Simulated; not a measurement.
# Zr2VAlO2C2, RPBE: a self-consistent calculation at fixed positions

Program: an electronic-structure code (development build), plane waves with its own PAW datasets. The cell is a crystal's, with a point defect. It was generated, and needn't be a real material.

## Input

Lengths are in Å, energies in eV and positions fractional. Keys for the starting density, mixing and convergence are left out.

```yaml
crystal:
  lattice:
    - [1.616542, 2.748144, -0.019764]
    - [-1.700165, 2.796424, -0.017297]
    - [0.020275, -1.914081, 9.872593]
  atoms:
    - { symbol: Zr, position: [0.069626, 0.9723, 0.996335] }
    - { symbol: Zr, position: [0.574086, 0.440818, 0.539451] }
    - { symbol: V, position: [0.736584, 0.754591, 0.207348] }
    - { symbol: Al, position: [0.239765, 0.307491, 0.768759] }
    - { symbol: O, position: [0.222009, 0.172339, 0.60097] }
    - { symbol: O, position: [0.7376, 0.826525, 0.413323] }
    - { symbol: C, position: [0.594187, 0.673548, 0.849539] }
    - { symbol: C, position: [0.335434, 0.373829, 0.123623] }
kpoints:
  mp_grid: { grid: [6, 6, 2], shift: [0.0, 0.0, 0.0] }
magnetization:
  spin_polarized: false
scf:
  occupations: { method: fermi_dirac, width: 0.0505 }
  lower_state_search: "off"
hamiltonian:
  pseudopotentials: { kind: paw }
  xc: rpbe
basis:
  ecutwfc: 420
```

## Result

- Free energy: -13483.8373 eV per cell, -1685.4797 eV per atom (its zero depends on the PAW datasets)
- Energy extrapolated to zero smearing: -13483.8118 eV per cell
- Valence electrons: 60
- k-points at the start of the run: 40
- Spin: not polarised

Electrons near each atom are the smooth valence density's integral over a sphere (radii in Å: Zr 1.40, V 1.40, Al 1.40, O 0.95, C 1.06). The spheres may overlap, only waves up to 11 Å⁻¹ are summed, and the values aren't ionic charges.

| Atom | Electrons |
|---|---|
| Zr 1 | 10.68 |
| Zr 2 | 10.98 |
| V 3 | 12.72 |
| Al 4 | 3.76 |
| O 5 | 6.14 |
| O 6 | 5.75 |
| C 7 | 3.99 |
| C 8 | 4.09 |

Long-wave Fourier components of the smooth valence density, as its integral over the cell times exp(-iG·r), in electrons:

| h k l | d, Å | Re | Im |
|---|---|---|---|
| 0 0 1 | 9.860 | -0.68 | -5.55 |
| 0 0 2 | 4.930 | 9.05 | -9.46 |
| 0 0 3 | 3.287 | -7.63 | 8.89 |
| 0 1 0 | 2.868 | 1.74 | 7.09 |
| 0 1 -1 | 2.833 | -4.54 | 5.99 |
| 1 0 0 | 2.794 | -3.22 | 6.99 |
| 1 0 -1 | 2.764 | -2.44 | -3.01 |
| 1 1 -1 | 2.763 | -1.94 | -9.01 |
| 1 1 0 | 2.717 | -5.65 | -3.29 |
| 0 1 1 | 2.681 | 14.5 | 3.57 |
| 1 0 1 | 2.619 | 15.9 | -3.68 |
| 1 1 -2 | 2.607 | 13.4 | -2.42 |
| 0 1 -2 | 2.597 | 9.30 | -9.59 |
| 1 0 -2 | 2.546 | 6.81 | -6.95 |

This state isn't known to be the ground state.
